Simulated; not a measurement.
# Cl4Bi2Ag2S2, LDA: a self-consistent calculation at fixed positions

Program: an electronic-structure code (development build), plane waves with its own PAW datasets. The cell matches entry 1509234 of the Crystallography Open Database, at 0.970 times its volume per atom.

## Input

Lengths are in Å, energies in eV and positions fractional. Keys for the starting density, mixing and convergence are left out.

```yaml
crystal:
  lattice:
    - [3.930951, 0.0, 0.0]
    - [1.965475, -6.786854, 0.0]
    - [0.0, 0.0, -8.735006]
  atoms:
    - { symbol: Cl, position: [0.34378, 0.31244, 0.43785] }
    - { symbol: Cl, position: [0.65622, 0.68756, 0.93785] }
    - { symbol: Cl, position: [0.65622, 0.68756, 0.56215] }
    - { symbol: Cl, position: [0.34378, 0.31244, 0.06215] }
    - { symbol: Bi, position: [0.29152, 0.41696, 0.75] }
    - { symbol: Bi, position: [0.70848, 0.58304, 0.25] }
    - { symbol: Ag, position: [0.0, 0.0, 0.5] }
    - { symbol: Ag, position: [0.0, 0.0, 0.0] }
    - { symbol: S, position: [0.91903, 0.16194, 0.75] }
    - { symbol: S, position: [0.08097, 0.83806, 0.25] }
kpoints:
  mp_grid: { grid: [5, 3, 2], shift: [0.0, 0.5, 0.0] }
magnetization:
  spin_polarized: false
scf:
  occupations: { method: cold, width: 0.0415 }
  lower_state_search: "off"
hamiltonian:
  pseudopotentials: { kind: paw }
  xc: lda
basis:
  ecutwfc: 420
```

## Result

- Free energy: -45009.2482 eV per cell, -4500.9248 eV per atom (its zero depends on the PAW datasets)
- Energy extrapolated to zero smearing: -45009.2482 eV per cell
- Valence electrons: 108
- k-points at the start of the run: 16
- Spin: not polarised

Electrons near each atom are the smooth valence density's integral over a sphere (radii in Å: Cl 1.28, Bi 1.40, Ag 1.40, S 1.32). The spheres may overlap, only waves up to 11 Å⁻¹ are summed, and the values aren't ionic charges.

| Atom | Electrons |
|---|---|
| Cl 1 | 6.15 |
| Cl 2 | 6.15 |
| Cl 3 | 6.15 |
| Cl 4 | 6.15 |
| Bi 5 | 12.63 |
| Bi 6 | 12.63 |
| Ag 7 | 18.01 |
| Ag 8 | 18.01 |
| S 9 | 5.38 |
| S 10 | 5.38 |

Long-wave Fourier components of the smooth valence density, as its integral over the cell times exp(-iG·r), in electrons:

| h k l | d, Å | Re | Im |
|---|---|---|---|
| 0 1 0 | 6.787 | 8.54 | 0.00 |
| 0 1 1 | 5.359 | 11.6 | 0.00 |
| 0 1 -1 | 5.359 | -11.6 | 0.00 |
| 0 0 2 | 4.367 | 16.1 | 0.00 |
| 1 0 0 | 3.776 | 20.2 | 0.00 |
| 1 1 0 | 3.776 | 20.2 | 0.00 |
| 0 1 2 | 3.673 | 36.4 | 0.00 |
| 0 1 -2 | 3.673 | 36.4 | 0.00 |
| 1 0 1 | 3.466 | 8.83 | 0.00 |
| 1 0 -1 | 3.466 | -8.83 | 0.00 |
| 1 1 1 | 3.466 | -8.83 | 0.00 |
| 1 1 -1 | 3.466 | 8.83 | 0.00 |
| 0 2 0 | 3.393 | 21.8 | 0.00 |
| 0 2 1 | 3.163 | -5.19 | 0.00 |

This state isn't known to be the ground state.
